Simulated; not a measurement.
# NGeCa3, PBEsol: a self-consistent calculation at fixed positions

Program: an electronic-structure code (development build), plane waves with its own PAW datasets. The cell is strained, with displaced atoms. It was generated, and needn't be a real material.

## Input

Lengths are in Å, energies in eV and positions fractional. Keys for the starting density, mixing and convergence are left out.

```yaml
crystal:
  lattice:
    - [4.74913, -0.003897, -0.002696]
    - [-0.003897, 4.745475, 0.002827]
    - [-0.002696, 0.002827, 4.766009]
  atoms:
    - { symbol: "N", position: [0.518446, 0.452707, 0.503045] }
    - { symbol: Ge, position: [0.967843, 0.005835, 0.016518] }
    - { symbol: Ca, position: [0.996528, 0.516006, 0.511944] }
    - { symbol: Ca, position: [0.493414, 0.020388, 0.535338] }
    - { symbol: Ca, position: [0.502811, 0.50881, 0.024712] }
kpoints:
  mp_grid: { grid: [4, 4, 4], shift: [0.0, 0.0, 0.0] }
magnetization:
  spin_polarized: false
scf:
  occupations: { method: tetrahedron }
  lower_state_search: "off"
hamiltonian:
  pseudopotentials: { kind: paw }
  xc: pbesol
basis:
  ecutwfc: 420
```

## Result

- Free energy: -10016.8397 eV per cell, -2003.3679 eV per atom (its zero depends on the PAW datasets)
- Valence electrons: 49
- k-points at the start of the run: 36
- Spin: not polarised

Electrons near each atom are the smooth valence density's integral over a sphere (radii in Å: N 1.02, Ge 1.40, Ca 1.40). The spheres may overlap, only waves up to 11 Å⁻¹ are summed, and the values aren't ionic charges.

| Atom | Electrons |
|---|---|
| N 1 | 4.82 |
| Ge 2 | 12.80 |
| Ca 3 | 8.59 |
| Ca 4 | 8.75 |
| Ca 5 | 8.59 |

Long-wave Fourier components of the smooth valence density, as its integral over the cell times exp(-iG·r), in electrons:

| h k l | d, Å | Re | Im |
|---|---|---|---|
| 0 0 1 | 4.766 | -0.17 | -0.09 |
| 1 0 0 | 4.749 | -0.43 | 2.93 |
| 0 1 0 | 4.745 | 0.00 | -1.59 |
| 1 0 -1 | 3.366 | 7.49 | 2.89 |
| 0 1 1 | 3.365 | 8.23 | 1.97 |
| 1 0 1 | 3.362 | 8.02 | 0.76 |
| 0 1 -1 | 3.361 | 7.90 | 0.57 |
| 1 -1 0 | 3.360 | 7.57 | -0.70 |
| 1 1 0 | 3.354 | 7.86 | 2.97 |
| 1 -1 -1 | 2.748 | 20.6 | 8.33 |
| 1 -1 1 | 2.744 | 21.6 | 1.94 |
| 1 1 1 | 2.743 | 21.1 | -3.51 |
| 1 1 -1 | 2.743 | 21.1 | 2.89 |
| 0 0 2 | 2.383 | 23.7 | -5.79 |

This state isn't known to be the ground state.
